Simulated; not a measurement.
# Fe5Dy, PBE: a self-consistent calculation at fixed positions

Program: an electronic-structure code (development build), plane waves with its own PAW datasets. The cell matches entry 1524973 of the Crystallography Open Database, at 1.045 times its volume per atom.

## Input

Lengths are in Å, energies in eV and positions fractional. Keys for the starting density, mixing and convergence are left out.

```yaml
crystal:
  lattice:
    - [2.486269, 4.306339, 0.0]
    - [-2.486269, 4.306339, 0.0]
    - [0.0, 0.0, 4.160695]
  atoms:
    - { symbol: Fe, position: [0.3333, 0.3334, 0.0] }
    - { symbol: Fe, position: [0.6666, 0.6667, 0.0] }
    - { symbol: Fe, position: [0.5, 0.5, 0.5] }
    - { symbol: Fe, position: [0.5, 0.0, 0.5] }
    - { symbol: Fe, position: [0.0, 0.5, 0.5] }
    - { symbol: Dy, position: [0.0, 0.0, 0.0] }
kpoints:
  mp_grid: { grid: [4, 4, 4], shift: [0.0, 0.0, 0.5] }
magnetization:
  spin_polarized: false
scf:
  occupations: { method: fermi_dirac }
  lower_state_search: "off"
hamiltonian:
  pseudopotentials: { kind: paw }
  xc: pbe
basis:
  ecutwfc: 420
```

## Result

- Free energy: -33002.3925 eV per cell, -5500.3987 eV per atom (its zero depends on the PAW datasets)
- Energy extrapolated to zero smearing: -33001.8183 eV per cell
- Valence electrons: 100
- k-points at the start of the run: 14
- Spin: not polarised

Electrons near each atom are the smooth valence density's integral over a sphere (radii in Å: Fe 1.40, Dy 1.40). The spheres may overlap, only waves up to 11 Å⁻¹ are summed, and the values aren't ionic charges.

| Atom | Electrons |
|---|---|
| Fe 1 | 15.78 |
| Fe 2 | 15.78 |
| Fe 3 | 15.86 |
| Fe 4 | 15.86 |
| Fe 5 | 15.86 |
| Dy 6 | 17.95 |

Long-wave Fourier components of the smooth valence density, as its integral over the cell times exp(-iG·r), in electrons:

| h k l | d, Å | Re | Im |
|---|---|---|---|
| 0 1 0 | 4.306 | -11.3 | 0.00 |
| 1 0 0 | 4.306 | -11.3 | 0.00 |
| 1 1 0 | 4.306 | -11.3 | 0.00 |
| 0 0 1 | 4.161 | 2.06 | 0.00 |
| 0 1 1 | 2.992 | 12.6 | 0.00 |
| 0 1 -1 | 2.992 | 12.6 | 0.00 |
| 1 0 1 | 2.992 | 12.6 | 0.00 |
| 1 0 -1 | 2.992 | 12.6 | 0.00 |
| 1 1 1 | 2.992 | 12.6 | 0.00 |
| 1 1 -1 | 2.992 | 12.6 | 0.00 |
| 1 -1 0 | 2.486 | 20.9 | 0.01 |
| 1 2 0 | 2.486 | 20.9 | -0.01 |
| 2 1 0 | 2.486 | 20.9 | 0.01 |
| 0 2 0 | 2.153 | 27.3 | 0.01 |

This state isn't known to be the ground state.
